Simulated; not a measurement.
# Pr3Rh9B6, PBE: a self-consistent calculation at fixed positions

Program: an electronic-structure code (development build), plane waves with its own PAW datasets. The cell is a slab in vacuum. It was generated, and needn't be a real material.

## Input

Lengths are in Å, energies in eV and positions fractional. Keys for the starting density, mixing and convergence are left out.

```yaml
crystal:
  lattice:
    - [3.176052, 0.0, 0.0]
    - [-0.088087, -5.635819, 0.0]
    - [0.0, 0.0, 25.009925]
  atoms:
    - { symbol: Pr, position: [0.013195, 0.405199, 0.159808] }
    - { symbol: Pr, position: [0.084546, 0.896166, 0.36327] }
    - { symbol: Pr, position: [0.0779, 0.419011, 0.549838] }
    - { symbol: Rh, position: [0.480601, 0.637728, 0.06798] }
    - { symbol: Rh, position: [0.476966, 0.1566, 0.263503] }
    - { symbol: Rh, position: [0.495827, 0.654409, 0.45056] }
    - { symbol: Rh, position: [0.56239, 0.142656, 0.062249] }
    - { symbol: Rh, position: [0.581003, 0.649028, 0.258988] }
    - { symbol: Rh, position: [0.534651, 0.162544, 0.456266] }
    - { symbol: Rh, position: [0.539603, 0.936845, 0.161021] }
    - { symbol: Rh, position: [0.529715, 0.390671, 0.354759] }
    - { symbol: Rh, position: [0.551378, 0.901118, 0.546035] }
    - { symbol: B, position: [0.973701, 0.453646, 0.028496] }
    - { symbol: B, position: [0.017589, 0.924854, 0.228715] }
    - { symbol: B, position: [0.063588, 0.431767, 0.41408] }
    - { symbol: B, position: [0.017489, 0.931315, 0.098192] }
    - { symbol: B, position: [0.027322, 0.414279, 0.294527] }
    - { symbol: B, position: [0.079305, 0.939881, 0.485023] }
kpoints:
  mp_grid: { grid: [6, 3, 1], shift: [0.5, 0.0, 0.0] }
magnetization:
  spin_polarized: false
scf:
  occupations: { method: fermi_dirac }
  lower_state_search: "off"
hamiltonian:
  pseudopotentials: { kind: paw }
  xc: pbe
basis:
  ecutwfc: 420
```

## Result

- Free energy: -79369.2628 eV per cell, -4409.4035 eV per atom (its zero depends on the PAW datasets)
- Energy extrapolated to zero smearing: -79368.4921 eV per cell
- Valence electrons: 210
- k-points at the start of the run: 9
- Spin: not polarised

Electrons near each atom are the smooth valence density's integral over a sphere (radii in Å: Pr 1.40, Rh 1.40, B 1.15). The spheres may overlap, only waves up to 11 Å⁻¹ are summed, and the values aren't ionic charges.

| Atom | Electrons |
|---|---|
| Pr 1 | 10.45 |
| Pr 2 | 10.49 |
| Pr 3 | 10.47 |
| Rh 4 | 16.35 |
| Rh 5 | 16.45 |
| Rh 6 | 16.47 |
| Rh 7 | 16.27 |
| Rh 8 | 16.36 |
| Rh 9 | 16.49 |
| Rh 10 | 16.41 |
| Rh 11 | 16.60 |
| Rh 12 | 16.23 |
| B 13 | 2.49 |
| B 14 | 2.76 |
| B 15 | 2.90 |
| B 16 | 2.84 |
| B 17 | 2.90 |
| B 18 | 2.95 |

Long-wave Fourier components of the smooth valence density, as the integral over the cell of the density times exp(-iG·r), in electrons:

| h k l | d, Å | Re | Im |
|---|---|---|---|
| 0 0 1 | 25.010 | -35.5 | -106 |
| 0 0 2 | 12.505 | 25.4 | -15.1 |
| 0 0 3 | 8.337 | -22.8 | -20.6 |
| 0 0 4 | 6.253 | 13.2 | -26.1 |
| 0 1 0 | 5.636 | 3.88 | -0.36 |
| 0 1 1 | 5.498 | -2.17 | -0.07 |
| 0 1 -1 | 5.498 | 5.08 | -1.53 |
| 0 1 2 | 5.138 | 10.6 | -10.4 |
| 0 1 -2 | 5.138 | -5.60 | 17.2 |
| 0 0 5 | 5.002 | -15.9 | -17.7 |
| 0 1 3 | 4.669 | -20.3 | -5.73 |
| 0 1 -3 | 4.669 | -14.5 | -14.9 |
| 0 1 4 | 4.186 | 0.83 | 6.38 |
| 0 1 -4 | 4.186 | 6.09 | -3.24 |

This state isn't known to be the ground state. Spin polarisation was switched off, and a magnetic state may lie much lower.
